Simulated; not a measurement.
# Ag4Se4Li2AuTl, r2SCAN: a self-consistent calculation at fixed positions

Program: an electronic-structure code (development build), plane waves with its own PAW datasets. The cell is a stack of two films. It was generated, and needn't be a real material.

## Input

Lengths are in Å, energies in eV and positions fractional. Keys for the starting density, mixing and convergence are left out.

```yaml
crystal:
  lattice:
    - [4.330784, 0.074818, 0.006942]
    - [2.230186, 3.871202, 0.018293]
    - [0.025753, 0.0635, 16.217888]
  atoms:
    - { symbol: Ag, position: [0.173467, 0.389572, 0.068243] }
    - { symbol: Ag, position: [0.490019, 0.746688, 0.238682] }
    - { symbol: Ag, position: [0.818903, 0.071066, 0.415891] }
    - { symbol: Ag, position: [0.165338, 0.393159, 0.582938] }
    - { symbol: Se, position: [0.491452, 0.727937, 0.110234] }
    - { symbol: Se, position: [0.818762, 0.076793, 0.284904] }
    - { symbol: Se, position: [0.168407, 0.409073, 0.457759] }
    - { symbol: Se, position: [0.477611, 0.724842, 0.635519] }
    - { symbol: Li, position: [0.659101, 0.543396, 0.869959] }
    - { symbol: Au, position: [0.981337, 0.900319, 0.737329] }
    - { symbol: Li, position: [0.979023, 0.876183, 0.934922] }
    - { symbol: Tl, position: [0.292536, 0.248414, 0.808579] }
kpoints:
  mp_grid: { grid: [5, 5, 2], shift: [0.0, 0.5, 0.0] }
magnetization:
  spin_polarized: false
scf:
  occupations: { method: fermi_dirac }
  lower_state_search: "off"
hamiltonian:
  pseudopotentials: { kind: paw }
  xc: r2scan
basis:
  ecutwfc: 500
```

## Result

- Free energy: -77356.8911 eV per cell, -6446.4076 eV per atom (its zero depends on the PAW datasets)
- Energy extrapolated to zero smearing: -77356.7967 eV per cell
- Valence electrons: 178
- k-points at the start of the run: 26
- Spin: not polarised

Electrons near each atom are the smooth valence density's integral over a sphere (radii in Å: Ag 1.40, Se 1.40, Li 1.40, Au 1.40, Tl 1.40). The spheres may overlap, only waves up to 11 Å⁻¹ are summed, and the values aren't ionic charges.

| Atom | Electrons |
|---|---|
| Ag 1 | 18.04 |
| Ag 2 | 18.44 |
| Ag 3 | 18.40 |
| Ag 4 | 18.53 |
| Se 5 | 15.48 |
| Se 6 | 15.40 |
| Se 7 | 15.64 |
| Se 8 | 15.06 |
| Li 9 | 2.65 |
| Au 10 | 17.90 |
| Li 11 | 2.41 |
| Tl 12 | 11.42 |

Long-wave Fourier components of the smooth valence density, as its integral over the cell times exp(-iG·r), in electrons:

| h k l | d, Å | Re | Im |
|---|---|---|---|
| 0 0 1 | 16.218 | -23.2 | -10.6 |
| 0 0 2 | 8.109 | -12.6 | -21.9 |
| 0 0 3 | 5.406 | -1.72 | -20.0 |
| 0 0 4 | 4.054 | -0.31 | -13.7 |
| 0 1 0 | 3.832 | -2.08 | 3.51 |
| 1 1 0 | 3.825 | -5.96 | 6.25 |
| 0 1 1 | 3.736 | -2.83 | 7.56 |
| 1 1 1 | 3.729 | -14.9 | -26.8 |
| 0 1 -1 | 3.723 | -6.86 | 17.9 |
| 1 1 -1 | 3.718 | 6.04 | -6.91 |
| 1 0 0 | 3.715 | 4.76 | -19.5 |
| 1 0 -1 | 3.622 | -35.1 | -20.7 |
| 1 0 1 | 3.620 | 4.39 | 10.2 |
| 0 1 2 | 3.475 | -6.90 | 1.17 |

This state isn't known to be the ground state.
